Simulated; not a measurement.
# RbF, BLYP: a self-consistent calculation at fixed positions

Program: an electronic-structure code (development build), plane waves with its own PAW datasets. The cell matches entry 9008708 of the Crystallography Open Database, at 0.979 times its volume per atom.

## Input

Lengths are in Å, energies in eV and positions fractional. Keys for the starting density, mixing and convergence are left out.

```yaml
crystal:
  lattice:
    - [0.0, 2.799681, 2.799681]
    - [2.799681, 0.0, 2.799681]
    - [2.799681, 2.799681, 0.0]
  atoms:
    - { symbol: Rb, position: [0.0, 0.0, 0.0] }
    - { symbol: F, position: [0.5, 0.5, 0.5] }
kpoints:
  mp_grid: { grid: [6, 6, 6], shift: [0.0, 0.0, 0.0] }
magnetization:
  spin_polarized: false
scf:
  occupations: { method: fermi_dirac }
  lower_state_search: "off"
hamiltonian:
  pseudopotentials: { kind: paw }
  xc: blyp
basis:
  ecutwfc: 420
```

## Result

- Free energy: -4093.1235 eV per cell, -2046.5617 eV per atom (its zero depends on the PAW datasets)
- Energy extrapolated to zero smearing: -4093.1235 eV per cell
- Valence electrons: 16
- k-points at the start of the run: 16
- Spin: not polarised

Electrons near each atom are the smooth valence density's integral over a sphere (radii in Å: Rb 1.40, F 0.96). The spheres may overlap, only waves up to 11 Å⁻¹ are summed, and the values aren't ionic charges.

| Atom | Electrons |
|---|---|
| Rb 1 | 7.49 |
| F 2 | 6.69 |

Long-wave Fourier components of the smooth valence density, as its integral over the cell times exp(-iG·r), in electrons:

| h k l | d, Å | Re | Im |
|---|---|---|---|
| 0 1 0 | 3.233 | -1.22 | 0.00 |
| 1 0 0 | 3.233 | -1.22 | 0.00 |
| 0 0 1 | 3.233 | -1.22 | 0.00 |
| 1 1 1 | 3.233 | -1.22 | 0.00 |
| 0 1 1 | 2.800 | 9.21 | 0.00 |
| 1 0 1 | 2.800 | 9.21 | 0.00 |
| 1 1 0 | 2.800 | 9.21 | 0.00 |
| 1 -1 0 | 1.980 | 5.70 | 0.00 |
| 0 1 -1 | 1.980 | 5.70 | 0.00 |
| 1 0 -1 | 1.980 | 5.70 | 0.00 |
| 1 1 2 | 1.980 | 5.70 | 0.00 |
| 1 2 1 | 1.980 | 5.70 | 0.00 |
| 2 1 1 | 1.980 | 5.70 | 0.00 |
| 1 -1 1 | 1.688 | -2.22 | 0.00 |

This state isn't known to be the ground state.
